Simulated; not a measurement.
# Sn8Rh2Li2, r2SCAN: a self-consistent calculation at fixed positions

Program: an electronic-structure code (development build), plane waves with its own PAW datasets. The cell is a known structure type with other elements put in, then strained and with its atoms displaced. It was generated, and needn't be a real material.

## Input

Lengths are in Å, energies in eV and positions fractional. Keys for the starting density, mixing and convergence are left out.

```yaml
crystal:
  lattice:
    - [-0.017885, 6.609295, 0.064738]
    - [6.639747, -0.017885, 0.003789]
    - [3.307737, 3.24114, -5.497668]
  atoms:
    - { symbol: Sn, position: [0.690003, 0.5551, 0.242668] }
    - { symbol: Sn, position: [0.520652, 0.014108, 0.281285] }
    - { symbol: Sn, position: [0.011417, 0.19081, 0.304462] }
    - { symbol: Sn, position: [0.201905, 0.702156, 0.266129] }
    - { symbol: Sn, position: [0.799587, 0.307806, 0.729147] }
    - { symbol: Sn, position: [0.98602, 0.796758, 0.703557] }
    - { symbol: Sn, position: [0.475859, 0.967264, 0.72006] }
    - { symbol: Sn, position: [0.30241, 0.48548, 0.718534] }
    - { symbol: Rh, position: [0.246251, 0.26057, 0.491071] }
    - { symbol: Rh, position: [0.749421, 0.743941, 0.505963] }
    - { symbol: Li, position: [0.975023, 0.025597, 0.982476] }
    - { symbol: Li, position: [0.523382, 0.497281, 0.001911] }
kpoints:
  mp_grid: { grid: [3, 3, 3], shift: [0.5, 0.5, 0.0] }
magnetization:
  spin_polarized: false
scf:
  occupations: { method: fermi_dirac }
  lower_state_search: "off"
hamiltonian:
  pseudopotentials: { kind: paw }
  xc: r2scan
basis:
  ecutwfc: 500
```

## Result

- Free energy: -61552.8961 eV per cell, -5129.4080 eV per atom (its zero depends on the PAW datasets)
- Energy extrapolated to zero smearing: -61552.8457 eV per cell
- Valence electrons: 152
- k-points at the start of the run: 14
- Spin: not polarised

Electrons near each atom are the smooth valence density's integral over a sphere (radii in Å: Sn 1.40, Rh 1.40, Li 1.40). The spheres may overlap, only waves up to 11 Å⁻¹ are summed, and the values aren't ionic charges.

| Atom | Electrons |
|---|---|
| Sn 1 | 12.29 |
| Sn 2 | 12.33 |
| Sn 3 | 12.33 |
| Sn 4 | 12.31 |
| Sn 5 | 12.32 |
| Sn 6 | 12.38 |
| Sn 7 | 12.29 |
| Sn 8 | 12.29 |
| Rh 9 | 16.43 |
| Rh 10 | 16.46 |
| Li 11 | 2.86 |
| Li 12 | 2.95 |

Long-wave Fourier components of the smooth valence density, as its integral over the cell times exp(-iG·r), in electrons:

| h k l | d, Å | Re | Im |
|---|---|---|---|
| 1 0 0 | 5.723 | -0.58 | 0.48 |
| 0 1 0 | 5.696 | -1.13 | 4.34 |
| 0 1 1 | 5.690 | -1.37 | -1.29 |
| 1 0 1 | 5.625 | -3.83 | 4.24 |
| 0 0 1 | 5.531 | -40.6 | -0.08 |
| 1 -1 0 | 4.697 | 9.26 | 3.09 |
| 1 1 1 | 4.671 | 10.0 | -0.29 |
| 1 -1 -1 | 3.603 | -18.9 | 0.08 |
| 1 1 0 | 3.595 | -16.2 | -2.09 |
| 1 -1 1 | 3.557 | -16.3 | -5.63 |
| 1 1 2 | 3.543 | -15.7 | 0.69 |
| 0 2 1 | 3.320 | -4.78 | -0.49 |
| 2 0 1 | 3.304 | -7.84 | -0.79 |
| 1 0 -1 | 3.247 | -2.21 | 1.46 |

This state isn't known to be the ground state.
